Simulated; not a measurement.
# PtCs2Al6, a composed functional: a self-consistent calculation at fixed positions

Program: an electronic-structure code (development build), plane waves with its own PAW datasets. The cell is a slab in vacuum. It was generated, and needn't be a real material.

## Input

Lengths are in Å, energies in eV and positions fractional. Keys for the starting density, mixing and convergence are left out.

```yaml
crystal:
  lattice:
    - [6.434941, 0.0, 0.0]
    - [3.264952, 5.532379, 0.0]
    - [0.0, 0.0, 16.408802]
  atoms:
    - { symbol: Pt, position: [0.28262, 0.27971, 0.280266] }
    - { symbol: Cs, position: [0.313604, 0.261684, 0.048066] }
    - { symbol: Cs, position: [0.958039, 0.98192, 0.208529] }
    - { symbol: Al, position: [0.260431, 0.804843, 0.033572] }
    - { symbol: Al, position: [0.459265, 0.43321, 0.203935] }
    - { symbol: Al, position: [0.943589, 0.485744, 0.202232] }
    - { symbol: Al, position: [0.808562, 0.808141, 0.04254] }
    - { symbol: Al, position: [0.810171, 0.282731, 0.040907] }
    - { symbol: Al, position: [0.477412, 0.955981, 0.196755] }
kpoints:
  mp_grid: { grid: [3, 3, 1], shift: [0.0, 0.5, 0.0] }
magnetization:
  spin_polarized: false
scf:
  occupations: { method: methfessel_paxton, width: 0.0151 }
  lower_state_search: "off"
hamiltonian:
  pseudopotentials: { kind: paw }
  xc: { exchange: { rpw86: 0.11, b88: 0.89 }, correlation: lda }
basis:
  ecutwfc: 420
```

## Result

- Free energy: -27497.4026 eV per cell, -3055.2670 eV per atom (its zero depends on the PAW datasets)
- Energy extrapolated to zero smearing: -27497.4027 eV per cell
- Valence electrons: 54
- k-points at the start of the run: 5
- Spin: not polarised

Electrons near each atom are the smooth valence density's integral over a sphere (radii in Å: Pt 1.40, Cs 1.40, Al 1.40). The spheres may overlap, only waves up to 11 Å⁻¹ are summed, and the values aren't ionic charges.

| Atom | Electrons |
|---|---|
| Pt 1 | 17.27 |
| Cs 2 | 6.86 |
| Cs 3 | 6.83 |
| Al 4 | 1.82 |
| Al 5 | 2.26 |
| Al 6 | 2.18 |
| Al 7 | 1.84 |
| Al 8 | 1.82 |
| Al 9 | 2.24 |

Long-wave Fourier components of the smooth valence density, as its integral over the cell times exp(-iG·r), in electrons:

| h k l | d, Å | Re | Im |
|---|---|---|---|
| 0 0 1 | 16.409 | 17.9 | -38.4 |
| 0 0 2 | 8.204 | -15.4 | -9.56 |
| 1 1 0 | 5.583 | -14.1 | 10.1 |
| 1 0 0 | 5.542 | -0.25 | -17.6 |
| 0 1 0 | 5.532 | 1.95 | -19.3 |
| 0 0 3 | 5.470 | 7.34 | 11.9 |
| 1 1 1 | 5.286 | 8.31 | 12.9 |
| 1 1 -1 | 5.286 | -8.09 | -9.89 |
| 1 0 1 | 5.250 | -13.9 | -1.10 |
| 1 0 -1 | 5.250 | 14.7 | -0.18 |
| 0 1 1 | 5.242 | -13.7 | -2.70 |
| 0 1 -1 | 5.242 | 17.9 | 0.16 |
| 1 1 2 | 4.616 | 6.78 | -9.30 |
| 1 1 -2 | 4.616 | 6.63 | -0.64 |

This state isn't known to be the ground state.
